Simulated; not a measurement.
# Tb2Ti2Sb4, PBE: a self-consistent calculation at fixed positions

Program: an electronic-structure code (development build), plane waves with its own PAW datasets. The cell is a known structure type with other elements put in, at an estimated volume. It was generated, and needn't be a real material.

## Input

Lengths are in Å, energies in eV and positions fractional. Keys for the starting density, mixing and convergence are left out.

```yaml
crystal:
  lattice:
    - [4.23481759, 0.0, 0.0]
    - [2.11740879, -10.85708336, 0.0]
    - [0.0, 0.0, -4.25762052]
  atoms:
    - { symbol: Tb, position: [0.13863, 0.72274, 0.75] }
    - { symbol: Tb, position: [0.86137, 0.27726, 0.25] }
    - { symbol: Ti, position: [0.1538, 0.0, 0.0] }
    - { symbol: Ti, position: [0.8462, 0.0, 0.5] }
    - { symbol: Sb, position: [0.40698, 0.18604, 0.75] }
    - { symbol: Sb, position: [0.59302, 0.81396, 0.25] }
    - { symbol: Sb, position: [0.75016, 0.49968, 0.75] }
    - { symbol: Sb, position: [0.24984, 0.50032, 0.25] }
kpoints:
  mp_grid: { grid: [4, 2, 4], shift: [0.5, 0.0, 0.0] }
magnetization:
  spin_polarized: true
scf:
  occupations: { method: gaussian, width: 0.0398 }
hamiltonian:
  pseudopotentials: { kind: paw }
  xc: pbe
basis:
  ecutwfc: 420
```

## Result

- Free energy: -50827.2148 eV per cell, -6353.4019 eV per atom (its zero depends on the PAW datasets)
- Energy extrapolated to zero smearing: -50827.2121 eV per cell
- Valence electrons: 122
- k-points at the start of the run: 12
- Spin: collinear
- Total spin moment of the cell: about 9.2 μB

Electrons near each atom are the smooth valence density's integral over a sphere (radii in Å: Tb 1.40, Ti 1.40, Sb 1.40). The spheres may overlap, only waves up to 11 Å⁻¹ are summed, and the values aren't ionic charges. The spin moments are the program's own, from other spheres that don't overlap.

| Atom | Electrons | Spin moment, μB |
|---|---|---|
| Tb 1 | 16.80 | 5.82 |
| Tb 2 | 16.80 | 5.82 |
| Ti 3 | 11.00 | -0.89 |
| Ti 4 | 11.00 | -0.89 |
| Sb 5 | 13.30 | -0.01 |
| Sb 6 | 13.30 | -0.01 |
| Sb 7 | 13.20 | -0.03 |
| Sb 8 | 13.20 | -0.03 |

Long-wave Fourier components of the smooth valence density, as its integral over the cell times exp(-iG·r), in electrons:

| h k l | d, Å | Re | Im |
|---|---|---|---|
| 0 1 0 | 10.857 | -0.63 | 0.00 |
| 0 2 0 | 5.428 | -2.11 | 0.00 |
| 1 0 0 | 4.157 | 10.0 | 0.00 |
| 1 1 0 | 4.157 | 10.0 | 0.00 |
| 0 1 1 | 3.964 | -7.29 | 0.00 |
| 0 1 -1 | 3.964 | 7.29 | 0.00 |
| 1 2 0 | 3.655 | -9.47 | 0.00 |
| 1 -1 0 | 3.655 | -9.48 | 0.00 |
| 0 3 0 | 3.619 | -9.91 | 0.00 |
| 0 2 1 | 3.350 | 22.2 | 0.00 |
| 0 2 -1 | 3.350 | -22.2 | 0.00 |
| 1 3 0 | 3.032 | 18.0 | 0.00 |
| 1 -2 0 | 3.032 | 18.0 | 0.00 |
| 1 0 1 | 2.974 | 9.60 | -12.0 |

A later search on this cell and these settings reached a state 2.2 meV per atom lower, so the state above isn't the ground state. An open f shell has many self-consistent states, and a run often ends in a higher one.
